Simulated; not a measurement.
# NiV2Se4, r2SCAN with spin-orbit coupling: a self-consistent calculation at fixed positions

Program: an electronic-structure code (development build), plane waves with its own PAW datasets. The cell is strained, with displaced atoms. It was generated, and needn't be a real material.

## Input

Lengths are in Å, energies in eV and positions fractional. Keys for the starting density, mixing and convergence are left out.

```yaml
crystal:
  lattice:
    - [0.013815, 3.438168, -0.006293]
    - [3.01369, -1.70674, -0.005337]
    - [0.329273, 0.022356, -11.580668]
  atoms:
    - { symbol: Ni, position: [0.999213, 0.002956, 0.999934], spin: 2, spin_axis: [0.02842, 0.00193, -0.99959] }
    - { symbol: V, position: [0.954864, 0.904648, 0.740935], spin: 2, spin_axis: [0.02842, 0.00193, -0.99959] }
    - { symbol: V, position: [0.046951, 0.100426, 0.261691], spin: 2, spin_axis: [0.02842, 0.00193, -0.99959] }
    - { symbol: Se, position: [0.329838, 0.655297, 0.637069] }
    - { symbol: Se, position: [0.646864, 0.324319, 0.364415] }
    - { symbol: Se, position: [0.328886, 0.667549, 0.10885] }
    - { symbol: Se, position: [0.655579, 0.319928, 0.889713] }
kpoints:
  mp_grid: { grid: [6, 6, 2], shift: [0.5, 0.0, 0.5] }
magnetization:
  noncollinear: true
  spin_orbit: true
scf:
  occupations: { method: fermi_dirac }
hamiltonian:
  pseudopotentials: { kind: paw_fr }
  xc: r2scan
basis:
  ecutwfc: 500
```

## Result

- Free energy: -33578.9665 eV per cell, -4796.9952 eV per atom (its zero depends on the PAW datasets)
- Energy extrapolated to zero smearing: -33578.9199 eV per cell
- Valence electrons: 108
- k-points at the start of the run: 72
- Spin: spinor wavefunctions
- Total spin moment of the cell: about (0.1, 0.0, -2.1) μB

Electrons near each atom are the smooth valence density's integral over a sphere (radii in Å: Ni 1.38, V 1.40, Se 1.40). The spheres may overlap, only waves up to 11 Å⁻¹ are summed, and the values aren't ionic charges. The spin moments are the program's own, under a smooth weight round each atom that overlaps its neighbours', so an atom can show some of a neighbour's spin and they needn't add up to the total.

| Atom | Electrons | Spin moment (x, y, z), μB |
|---|---|---|
| Ni 1 | 18.06 | -0.03, 0.00, 0.91 |
| V 2 | 12.56 | 0.04, 0.00, -1.48 |
| V 3 | 12.60 | 0.04, 0.00, -1.49 |
| Se 4 | 15.39 | 0.00, 0.00, -0.01 |
| Se 5 | 15.42 | 0.00, 0.00, -0.01 |
| Se 6 | 15.43 | 0.00, 0.00, 0.13 |
| Se 7 | 15.44 | 0.00, 0.00, 0.12 |

Long-wave Fourier components of the smooth valence density, as its integral over the cell times exp(-iG·r), in electrons:

| h k l | d, Å | Re | Im |
|---|---|---|---|
| 0 0 1 | 11.580 | 19.6 | 0.23 |
| 0 0 2 | 5.790 | -4.38 | 0.46 |
| 0 0 3 | 3.860 | 28.0 | -0.53 |
| 0 1 0 | 3.019 | 6.11 | -1.60 |
| 1 0 0 | 2.998 | 6.45 | -1.46 |
| 1 -1 0 | 2.978 | 8.21 | 0.29 |
| 0 1 1 | 2.944 | 0.56 | -0.21 |
| 1 0 1 | 2.916 | 8.71 | 0.53 |
| 0 1 -1 | 2.899 | 23.4 | 0.45 |
| 0 0 4 | 2.895 | -11.0 | -0.48 |
| 1 -1 -1 | 2.892 | 7.68 | 0.39 |
| 1 0 -1 | 2.889 | 14.1 | -0.26 |
| 1 -1 1 | 2.875 | 12.4 | 0.33 |
| 0 1 2 | 2.712 | 36.4 | 1.96 |

This state isn't known to be the ground state.
